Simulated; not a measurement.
# AuZn, a composed functional: a self-consistent calculation at fixed positions

Program: an electronic-structure code (development build), plane waves with its own PAW datasets. The cell is a known structure type with other elements put in, at an estimated volume. It was generated, and needn't be a real material.

## Input

Lengths are in Å, energies in eV and positions fractional. Keys for the starting density, mixing and convergence are left out.

```yaml
crystal:
  lattice:
    - [3.25625, 0.0, 0.0]
    - [0.0, 3.25625, 0.0]
    - [0.0, 0.0, 3.25625]
  atoms:
    - { symbol: Au, position: [0.0, 0.0, 0.0] }
    - { symbol: Zn, position: [0.5, 0.5, 0.5] }
kpoints:
  mp_grid: { grid: [6, 6, 6], shift: [0.0, 0.0, 0.0] }
magnetization:
  spin_polarized: false
scf:
  occupations: { method: tetrahedron }
  lower_state_search: "off"
hamiltonian:
  pseudopotentials: { kind: paw }
  xc: { exchange: { slater: 0.59, rpw86: 0.41 }, correlation: lyp }
basis:
  ecutwfc: 420
```

## Result

- Free energy: -16213.9399 eV per cell, -8106.9699 eV per atom (its zero depends on the PAW datasets)
- Valence electrons: 31
- k-points at the start of the run: 20
- Spin: not polarised

Electrons near each atom are the smooth valence density's integral over a sphere (radii in Å: Au 1.40, Zn 1.40). The spheres may overlap, only waves up to 11 Å⁻¹ are summed, and the values aren't ionic charges.

| Atom | Electrons |
|---|---|
| Au 1 | 17.80 |
| Zn 2 | 11.13 |

Long-wave Fourier components of the smooth valence density, as its integral over the cell times exp(-iG·r), in electrons:

| h k l | d, Å | Re | Im |
|---|---|---|---|
| 0 0 1 | 3.256 | 3.73 | 0.00 |
| 0 1 0 | 3.256 | 3.73 | 0.00 |
| 1 0 0 | 3.256 | 3.73 | 0.00 |
| 0 1 1 | 2.303 | 15.8 | 0.00 |
| 0 1 -1 | 2.303 | 15.8 | 0.00 |
| 1 0 1 | 2.303 | 15.8 | 0.00 |
| 1 0 -1 | 2.303 | 15.8 | 0.00 |
| 1 1 0 | 2.303 | 15.8 | 0.00 |
| 1 -1 0 | 2.303 | 15.8 | 0.00 |
| 1 1 1 | 1.880 | 0.23 | 0.00 |
| 1 1 -1 | 1.880 | 0.23 | 0.00 |
| 1 -1 1 | 1.880 | 0.23 | 0.00 |
| 1 -1 -1 | 1.880 | 0.23 | 0.00 |
| 0 0 2 | 1.628 | 9.95 | 0.00 |

This state isn't known to be the ground state.
